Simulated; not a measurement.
# Nb4Pt4Si4, PBE: a self-consistent calculation at fixed positions

Program: an electronic-structure code (development build), plane waves with its own PAW datasets. The cell is disordered. It was generated, and needn't be a real material.

## Input

Lengths are in Å, energies in eV and positions fractional. Keys for the starting density, mixing and convergence are left out.

```yaml
crystal:
  lattice:
    - [5.855168, 0.039603, 0.543349]
    - [-0.050044, 5.520547, 0.285628]
    - [0.729409, 0.426792, 6.088877]
  atoms:
    - { symbol: Nb, position: [0.573054, 0.041274, 0.529763] }
    - { symbol: Nb, position: [0.012075, 0.116564, 0.647] }
    - { symbol: Nb, position: [0.143103, 0.619168, 0.696503] }
    - { symbol: Nb, position: [0.739554, 0.653533, 0.035758] }
    - { symbol: Pt, position: [0.526754, 0.201087, 0.110907] }
    - { symbol: Pt, position: [0.897828, 0.514727, 0.402085] }
    - { symbol: Pt, position: [0.561512, 0.447286, 0.733506] }
    - { symbol: Pt, position: [0.356092, 0.862296, 0.948043] }
    - { symbol: Si, position: [0.88356, 0.032271, 0.167783] }
    - { symbol: Si, position: [0.264753, 0.89925, 0.334986] }
    - { symbol: Si, position: [0.4466, 0.475944, 0.383778] }
    - { symbol: Si, position: [0.187007, 0.247578, 0.961459] }
kpoints:
  mp_grid: { grid: [3, 4, 3], shift: [0.5, 0.0, 0.0] }
magnetization:
  spin_polarized: false
scf:
  occupations: { method: fermi_dirac }
  lower_state_search: "off"
hamiltonian:
  pseudopotentials: { kind: paw }
  xc: pbe
basis:
  ecutwfc: 420
```

## Result

- Free energy: -70843.4984 eV per cell, -5903.6249 eV per atom (its zero depends on the PAW datasets)
- Energy extrapolated to zero smearing: -70843.3368 eV per cell
- Valence electrons: 140
- k-points at the start of the run: 19
- Spin: not polarised

Electrons near each atom are the smooth valence density's integral over a sphere (radii in Å: Nb 1.40, Pt 1.40, Si 1.40). The spheres may overlap, only waves up to 11 Å⁻¹ are summed, and the values aren't ionic charges.

| Atom | Electrons |
|---|---|
| Nb 1 | 11.49 |
| Nb 2 | 11.40 |
| Nb 3 | 11.71 |
| Nb 4 | 11.51 |
| Pt 5 | 17.66 |
| Pt 6 | 17.13 |
| Pt 7 | 17.44 |
| Pt 8 | 17.42 |
| Si 9 | 3.78 |
| Si 10 | 3.99 |
| Si 11 | 3.93 |
| Si 12 | 4.12 |

Long-wave Fourier components of the smooth valence density, as its integral over the cell times exp(-iG·r), in electrons:

| h k l | d, Å | Re | Im |
|---|---|---|---|
| 0 0 1 | 5.965 | 2.84 | 13.7 |
| 1 0 0 | 5.748 | -19.5 | 7.22 |
| 0 1 0 | 5.487 | -8.67 | -2.51 |
| 1 0 1 | 4.660 | -10.5 | -9.23 |
| 0 1 1 | 4.308 | 5.86 | 3.06 |
| 1 -1 0 | 4.016 | -18.6 | -25.1 |
| 1 1 0 | 3.924 | -1.41 | -5.33 |
| 0 1 -1 | 3.814 | 14.2 | 11.9 |
| 1 0 -1 | 3.761 | -33.5 | -5.78 |
| 1 1 1 | 3.693 | 6.30 | 16.6 |
| 1 -1 1 | 3.426 | -4.71 | -0.17 |
| 1 -1 -1 | 3.244 | 13.3 | -15.8 |
| 0 0 2 | 2.983 | 8.74 | -10.6 |
| 1 1 -1 | 2.977 | -0.81 | -24.9 |

This state isn't known to be the ground state.
